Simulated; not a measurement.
# Mg4Co2InGe4, PBE: a self-consistent calculation at fixed positions

Program: an electronic-structure code (development build), plane waves with its own PAW datasets. The cell is a known structure type with other elements put in, then strained and with its atoms displaced. It was generated, and needn't be a real material.

## Input

Lengths are in Å, energies in eV and positions fractional. Keys for the starting density, mixing and convergence are left out.

```yaml
crystal:
  lattice:
    - [0.040661, 3.913548, -0.006226]
    - [7.441774, -1.88206, 0.053761]
    - [2.004178, 0.030447, -6.282198]
  atoms:
    - { symbol: Mg, position: [0.374465, 0.700736, 0.952807] }
    - { symbol: Mg, position: [0.643264, 0.295677, 0.056882] }
    - { symbol: Mg, position: [0.583508, 0.186602, 0.637499] }
    - { symbol: Mg, position: [0.396905, 0.810681, 0.410028] }
    - { symbol: Co, position: [0.21761, 0.43783, 0.370732] }
    - { symbol: Co, position: [0.814179, 0.578033, 0.642789] }
    - { symbol: In, position: [0.01165, 0.997427, 0.999102] }
    - { symbol: Ge, position: [0.051894, 0.113684, 0.358335] }
    - { symbol: Ge, position: [0.96385, 0.87367, 0.629774] }
    - { symbol: Ge, position: [0.192786, 0.460239, 0.693531] }
    - { symbol: Ge, position: [0.774515, 0.552401, 0.281026] }
kpoints:
  mp_grid: { grid: [5, 3, 3], shift: [0.0, 0.0, 0.5] }
magnetization:
  spin_polarized: false
scf:
  occupations: { method: fermi_dirac }
  lower_state_search: "off"
hamiltonian:
  pseudopotentials: { kind: paw }
  xc: pbe
basis:
  ecutwfc: 420
```

## Result

- Free energy: -40723.8229 eV per cell, -3702.1657 eV per atom (its zero depends on the PAW datasets)
- Energy extrapolated to zero smearing: -40723.7556 eV per cell
- Valence electrons: 143
- k-points at the start of the run: 23
- Spin: not polarised

Electrons near each atom are the smooth valence density's integral over a sphere (radii in Å: Mg 1.40, Co 1.39, In 1.40, Ge 1.40). The spheres may overlap, only waves up to 11 Å⁻¹ are summed, and the values aren't ionic charges.

| Atom | Electrons |
|---|---|
| Mg 1 | 8.90 |
| Mg 2 | 8.90 |
| Mg 3 | 8.92 |
| Mg 4 | 9.14 |
| Co 5 | 17.36 |
| Co 6 | 17.62 |
| In 7 | 11.58 |
| Ge 8 | 13.38 |
| Ge 9 | 13.58 |
| Ge 10 | 13.95 |
| Ge 11 | 13.46 |

Long-wave Fourier components of the smooth valence density, as its integral over the cell times exp(-iG·r), in electrons:

| h k l | d, Å | Re | Im |
|---|---|---|---|
| 0 1 0 | 7.124 | -21.7 | 3.38 |
| 0 0 1 | 6.296 | -29.4 | 1.28 |
| 0 1 1 | 5.619 | 3.23 | -2.51 |
| 0 1 -1 | 4.145 | 22.8 | -2.32 |
| 1 0 0 | 3.791 | 20.6 | -2.20 |
| 1 -1 0 | 3.756 | 11.8 | -2.79 |
| 0 2 1 | 3.591 | -13.7 | -4.25 |
| 0 2 0 | 3.562 | 21.6 | -3.25 |
| 1 0 1 | 3.373 | -17.7 | 6.59 |
| 1 -1 -1 | 3.337 | -13.1 | 3.93 |
| 0 1 2 | 3.260 | 23.7 | 5.52 |
| 0 0 2 | 3.148 | -1.70 | -3.82 |
| 1 0 -1 | 3.136 | -5.50 | 2.21 |
| 1 -1 1 | 3.124 | 4.56 | -6.55 |

This state isn't known to be the ground state.
